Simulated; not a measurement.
# PrCa3, a composed functional: a self-consistent calculation at fixed positions

Program: an electronic-structure code (development build), plane waves with its own PAW datasets. The cell is a known structure type with other elements put in, at an estimated volume. It was generated, and needn't be a real material.

## Input

Lengths are in Å, energies in eV and positions fractional. Keys for the starting density, mixing and convergence are left out.

```yaml
crystal:
  lattice:
    - [4.59871425, 0.0, 0.0]
    - [0.0, 4.59871425, 0.0]
    - [0.0, 0.0, 4.59871425]
  atoms:
    - { symbol: Pr, position: [0.0, 0.0, 0.0], spin: 2.0 }
    - { symbol: Ca, position: [0.0, 0.5, 0.5] }
    - { symbol: Ca, position: [0.5, 0.0, 0.5] }
    - { symbol: Ca, position: [0.5, 0.5, 0.0] }
kpoints:
  mp_grid: { grid: [2, 2, 2], shift: [0, 0, 0] }
magnetization:
  spin_polarized: true
scf:
  occupations: { method: fermi_dirac }
hamiltonian:
  pseudopotentials: { kind: paw }
  xc: { exchange: pbesol, correlation: pbesol, exx: { coeff: 0.26 } }
basis:
  ecutwfc: 420
```

## Result

The hybrid ran on the mesh above. Its free energy and density were then corrected to a 4×4×4 mesh, by adding the change that a PBEsol run showed between the two meshes.

- Free energy: -12271.6761 eV per cell, -3067.9190 eV per atom (its zero depends on the PAW datasets)
- Valence electrons: 43
- Spin: collinear
- Total spin moment of the cell: about 6.3 μB

Electrons near each atom are the smooth valence density's integral over a sphere (radii in Å: Pr 1.40, Ca 1.40). The spheres may overlap, only waves up to 11 Å⁻¹ are summed, and the values aren't ionic charges. The spin moments are the program's own, from other spheres that don't overlap.

| Atom | Electrons | Spin moment, μB |
|---|---|---|
| Pr 1 | 10.78 | 2.81 |
| Ca 2 | 8.68 | 0.40 |
| Ca 3 | 8.68 | 0.40 |
| Ca 4 | 8.68 | 0.40 |

Long-wave Fourier components of the smooth valence density, as its integral over the cell times exp(-iG·r), in electrons:

| h k l | d, Å | Re | Im |
|---|---|---|---|
| 0 0 1 | 4.599 | 1.39 | 0.00 |
| 0 1 0 | 4.599 | 1.39 | 0.00 |
| 1 0 0 | 4.599 | 1.39 | 0.00 |
| 0 1 1 | 3.252 | 0.27 | 0.00 |
| 0 1 -1 | 3.252 | 0.28 | 0.00 |
| 1 0 1 | 3.252 | 0.28 | 0.00 |
| 1 0 -1 | 3.252 | 0.27 | 0.00 |
| 1 1 0 | 3.252 | 0.27 | 0.00 |
| 1 -1 0 | 3.252 | 0.28 | 0.00 |
| 1 1 1 | 2.655 | 19.4 | 0.00 |
| 1 1 -1 | 2.655 | 19.4 | 0.00 |
| 1 -1 1 | 2.655 | 19.5 | 0.00 |
| 1 -1 -1 | 2.655 | 19.4 | 0.00 |
| 0 0 2 | 2.299 | 16.4 | 0.00 |

This state isn't known to be the ground state. An open f shell has many self-consistent states, and a run often ends in a higher one.
